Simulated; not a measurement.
# Na2Au2O4, PBE: a self-consistent calculation at fixed positions

Program: an electronic-structure code (development build), plane waves with its own PAW datasets. The cell is strained, with displaced atoms. It was generated, and needn't be a real material.

## Input

Lengths are in Å, energies in eV and positions fractional. Keys for the starting density, mixing and convergence are left out.

```yaml
crystal:
  lattice:
    - [4.070955, 0.081191, 0.077096]
    - [1.916961, -5.915688, 0.071147]
    - [-0.112509, 0.03259, -5.693338]
  atoms:
    - { symbol: Na, position: [0.277207, 0.394562, 0.710061] }
    - { symbol: Na, position: [0.658355, 0.622321, 0.244659] }
    - { symbol: Au, position: [0.979765, 0.044601, 0.7612] }
    - { symbol: Au, position: [0.994715, 0.971082, 0.251432] }
    - { symbol: O, position: [0.092435, 0.760076, 0.014272] }
    - { symbol: O, position: [0.926937, 0.218236, 0.498847] }
    - { symbol: O, position: [0.863622, 0.235388, 0.015129] }
    - { symbol: O, position: [0.134969, 0.746708, 0.521798] }
kpoints:
  mp_grid: { grid: [5, 3, 3], shift: [0.5, 0.0, 0.0] }
magnetization:
  spin_polarized: false
scf:
  occupations: { method: fermi_dirac }
  lower_state_search: "off"
hamiltonian:
  pseudopotentials: { kind: paw }
  xc: pbe
basis:
  ecutwfc: 420
```

## Result

- Free energy: -31534.9650 eV per cell, -3941.8706 eV per atom (its zero depends on the PAW datasets)
- Energy extrapolated to zero smearing: -31534.9645 eV per cell
- Valence electrons: 80
- k-points at the start of the run: 23
- Spin: not polarised

Electrons near each atom are the smooth valence density's integral over a sphere (radii in Å: Na 1.40, Au 1.40, O 0.95). The spheres may overlap, only waves up to 11 Å⁻¹ are summed, and the values aren't ionic charges.

| Atom | Electrons |
|---|---|
| Na 1 | 8.28 |
| Na 2 | 8.23 |
| Au 3 | 18.49 |
| Au 4 | 18.42 |
| O 5 | 5.68 |
| O 6 | 5.74 |
| O 7 | 5.69 |
| O 8 | 5.54 |

Long-wave Fourier components of the smooth valence density, as its integral over the cell times exp(-iG·r), in electrons:

| h k l | d, Å | Re | Im |
|---|---|---|---|
| 0 1 0 | 5.952 | 21.7 | -0.71 |
| 0 0 1 | 5.690 | -0.73 | -0.61 |
| 0 1 -1 | 4.139 | -13.3 | 1.74 |
| 0 1 1 | 4.088 | 17.2 | 0.19 |
| 1 0 0 | 3.896 | 37.8 | 0.60 |
| 1 1 0 | 3.801 | 35.8 | 0.65 |
| 1 0 -1 | 3.266 | -11.2 | 2.09 |
| 1 1 -1 | 3.222 | 10.2 | 1.59 |
| 1 0 1 | 3.166 | 12.2 | 6.48 |
| 1 1 1 | 3.103 | -6.63 | -2.16 |
| 0 2 0 | 2.976 | 4.89 | -4.41 |
| 1 -1 0 | 2.899 | 22.9 | 6.48 |
| 0 0 2 | 2.845 | -17.2 | -4.54 |
| 1 2 0 | 2.785 | 19.8 | -0.32 |

This state isn't known to be the ground state.
